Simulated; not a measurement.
# O2SbSm, PBE with spin-orbit coupling: a self-consistent calculation at fixed positions

Program: an electronic-structure code (development build), plane waves with its own PAW datasets. The cell is a known structure type with other elements put in, then strained and with its atoms displaced. It was generated, and needn't be a real material.

## Input

Lengths are in Å, energies in eV and positions fractional. Keys for the starting density, mixing and convergence are left out.

```yaml
crystal:
  lattice:
    - [1.724063, 2.960456, 0.039252]
    - [-1.692175, 2.942046, 0.069484]
    - [-0.065431, -1.853699, 6.184468]
  atoms:
    - { symbol: O, position: [0.209537, 0.265124, 0.655599] }
    - { symbol: O, position: [0.811881, 0.773353, 0.350697] }
    - { symbol: Sb, position: [0.007204, 0.968928, 0.986705] }
    - { symbol: Sm, position: [0.471895, 0.561806, 0.504535], spin: 5, spin_axis: [-0.01013, -0.2871, 0.95785] }
kpoints:
  mp_grid: { grid: [6, 6, 3], shift: [0.5, 0.0, 0.0] }
magnetization:
  noncollinear: true
  spin_orbit: true
scf:
  occupations: { method: methfessel_paxton, width: 0.0111 }
hamiltonian:
  pseudopotentials: { kind: paw_fr }
  xc: pbe
basis:
  ecutwfc: 420
```

## Result

- Free energy: -15875.9025 eV per cell, -3968.9756 eV per atom (its zero depends on the PAW datasets)
- Energy extrapolated to zero smearing: -15875.9025 eV per cell
- Valence electrons: 43
- k-points at the start of the run: 108
- Spin: spinor wavefunctions
- Total spin moment of the cell: about (-1.5, -4.4, 1.6) μB

Electrons near each atom are the smooth valence density's integral over a sphere (radii in Å: O 0.95, Sb 1.40, Sm 1.40). The spheres may overlap, only waves up to 11 Å⁻¹ are summed, and the values aren't ionic charges. The spin moments are the program's own, under a smooth weight round each atom that overlaps its neighbours', so an atom can show some of a neighbour's spin and they needn't add up to the total.

| Atom | Electrons | Spin moment (x, y, z), μB |
|---|---|---|
| O 1 | 5.72 | -0.05, -0.14, 0.06 |
| O 2 | 5.72 | -0.05, -0.14, 0.05 |
| Sb 3 | 12.81 | -0.02, -0.05, 0.02 |
| Sm 4 | 14.31 | -1.44, -4.14, 1.54 |

Long-wave Fourier components of the smooth valence density, as its integral over the cell times exp(-iG·r), in electrons:

| h k l | d, Å | Re | Im |
|---|---|---|---|
| 0 0 1 | 6.217 | -7.15 | 1.57 |
| 0 0 2 | 3.108 | 15.0 | 1.12 |
| 1 0 0 | 2.935 | 2.97 | -2.06 |
| 0 1 0 | 2.921 | 0.76 | 4.87 |
| 1 1 -1 | 2.897 | 2.49 | 1.69 |
| 1 1 0 | 2.843 | 8.26 | 1.04 |
| 1 0 -1 | 2.828 | 7.96 | 1.00 |
| 0 1 -1 | 2.779 | 8.57 | -1.21 |
| 0 1 1 | 2.527 | 20.2 | -1.73 |
| 1 0 1 | 2.509 | 19.2 | 0.92 |
| 1 1 -2 | 2.452 | 19.1 | -1.92 |
| 1 1 1 | 2.356 | 6.41 | 1.94 |
| 1 0 -2 | 2.320 | 6.26 | -3.12 |
| 0 1 -2 | 2.273 | 7.48 | 1.67 |

This state isn't known to be the ground state. An open f shell has many self-consistent states, and a run often ends in a higher one.
